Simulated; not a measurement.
# Rh3Ce, PBE: a self-consistent calculation at fixed positions

Program: an electronic-structure code (development build), plane waves with its own PAW datasets. The cell is strained, with displaced atoms. It was generated, and needn't be a real material.

## Input

Lengths are in Å, energies in eV and positions fractional. Keys for the starting density, mixing and convergence are left out.

```yaml
crystal:
  lattice:
    - [4.023727, 0.028975, -0.019271]
    - [0.028975, 3.988219, 0.025119]
    - [-0.019271, 0.025119, 3.936895]
  atoms:
    - { symbol: Rh, position: [0.968238, 0.521157, 0.506957] }
    - { symbol: Rh, position: [0.464063, 0.991257, 0.521178] }
    - { symbol: Rh, position: [0.468317, 0.476592, 0.002968] }
    - { symbol: Ce, position: [0.995284, 0.003118, 0.019709] }
kpoints:
  mp_grid: { grid: [5, 5, 5], shift: [0.0, 0.5, 0.0] }
magnetization:
  spin_polarized: true
scf:
  occupations: { method: fermi_dirac, width: 0.0816 }
hamiltonian:
  pseudopotentials: { kind: paw }
  xc: pbe
basis:
  ecutwfc: 420
```

## Result

- Free energy: -25786.4607 eV per cell, -6446.6152 eV per atom (its zero depends on the PAW datasets)
- Energy extrapolated to zero smearing: -25786.4260 eV per cell
- Valence electrons: 63
- k-points at the start of the run: 63
- Spin: collinear, with every site's spin moment under 0.01 μB

Electrons near each atom are the smooth valence density's integral over a sphere (radii in Å: Rh 1.40, Ce 1.40). The spheres may overlap, only waves up to 11 Å⁻¹ are summed, and the values aren't ionic charges.

| Atom | Electrons |
|---|---|
| Rh 1 | 16.43 |
| Rh 2 | 16.44 |
| Rh 3 | 16.42 |
| Ce 4 | 9.82 |

Long-wave Fourier components of the smooth valence density, as its integral over the cell times exp(-iG·r), in electrons:

| h k l | d, Å | Re | Im |
|---|---|---|---|
| 1 0 0 | 4.023 | -5.80 | -2.72 |
| 0 1 0 | 3.988 | -5.92 | 0.40 |
| 0 0 1 | 3.937 | -6.07 | 1.20 |
| 1 1 0 | 2.853 | -6.27 | 0.00 |
| 1 0 -1 | 2.828 | -6.22 | -0.45 |
| 0 1 1 | 2.820 | -6.15 | -2.88 |
| 1 -1 0 | 2.812 | -5.38 | -4.33 |
| 1 0 1 | 2.800 | -5.83 | -2.83 |
| 0 1 -1 | 2.784 | -5.80 | -4.02 |
| 1 1 1 | 2.312 | 26.4 | 3.74 |
| 1 1 -1 | 2.308 | 25.6 | 7.40 |
| 1 -1 -1 | 2.305 | 25.8 | 6.42 |
| 1 -1 1 | 2.271 | 25.9 | 2.67 |
| 2 0 0 | 2.012 | 19.9 | 8.25 |

This state isn't known to be the ground state. An open f shell has many self-consistent states, and a run often ends in a higher one.
